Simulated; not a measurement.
# Si2Co2Sm, r2SCAN: a self-consistent calculation at fixed positions

Program: an electronic-structure code (development build), plane waves with its own PAW datasets. The cell is a known structure type with other elements put in, then strained and with its atoms displaced. It was generated, and needn't be a real material.

## Input

Lengths are in Å, energies in eV and positions fractional. Keys for the starting density, mixing and convergence are left out.

```yaml
crystal:
  lattice:
    - [0.008931, 4.04839, -0.023]
    - [3.975948, 0.008931, 0.003986]
    - [1.987022, 2.059923, -5.368883]
  atoms:
    - { symbol: Si, position: [0.369534, 0.352708, 0.275508] }
    - { symbol: Si, position: [0.588379, 0.602524, 0.759427] }
    - { symbol: Co, position: [0.755156, 0.193964, 0.512336] }
    - { symbol: Co, position: [0.256678, 0.743185, 0.507753] }
    - { symbol: Sm, position: [0.976608, 0.027815, 0.982829] }
kpoints:
  mp_grid: { grid: [5, 5, 4], shift: [0.5, 0.0, 0.5] }
magnetization:
  spin_polarized: false
scf:
  occupations: { method: gaussian, width: 0.09 }
  lower_state_search: standard
hamiltonian:
  pseudopotentials: { kind: paw }
  xc: r2scan
basis:
  ecutwfc: 500
```

## Result

- Free energy: -19796.5873 eV per cell, -3959.3175 eV per atom (its zero depends on the PAW datasets)
- Energy extrapolated to zero smearing: -19796.5726 eV per cell
- Valence electrons: 58
- k-points at the start of the run: 50
- Spin: not polarised

Electrons near each atom are the smooth valence density's integral over a sphere (radii in Å: Si 1.40, Co 1.39, Sm 1.40). The spheres may overlap, only waves up to 11 Å⁻¹ are summed, and the values aren't ionic charges.

| Atom | Electrons |
|---|---|
| Si 1 | 3.48 |
| Si 2 | 3.54 |
| Co 3 | 16.80 |
| Co 4 | 16.82 |
| Sm 5 | 13.68 |

Long-wave Fourier components of the smooth valence density, as its integral over the cell times exp(-iG·r), in electrons:

| h k l | d, Å | Re | Im |
|---|---|---|---|
| 0 0 1 | 5.359 | -18.3 | 3.36 |
| 1 0 1 | 3.802 | 7.79 | 2.65 |
| 1 0 0 | 3.773 | 7.49 | 1.19 |
| 0 1 0 | 3.730 | 12.0 | -1.34 |
| 0 1 1 | 3.725 | 4.15 | -1.33 |
| 1 1 1 | 2.843 | -14.3 | -1.40 |
| 1 -1 0 | 2.830 | -14.1 | 8.23 |
| 1 0 2 | 2.694 | 9.04 | 2.56 |
| 0 0 2 | 2.680 | 29.4 | -0.98 |
| 1 0 -1 | 2.663 | 9.00 | 0.56 |
| 0 1 -1 | 2.660 | 4.46 | -2.91 |
| 0 1 2 | 2.655 | 11.6 | 0.41 |
| 1 1 2 | 2.518 | 29.3 | 2.07 |
| 1 -1 1 | 2.513 | 27.7 | -3.63 |

This state isn't known to be the ground state.
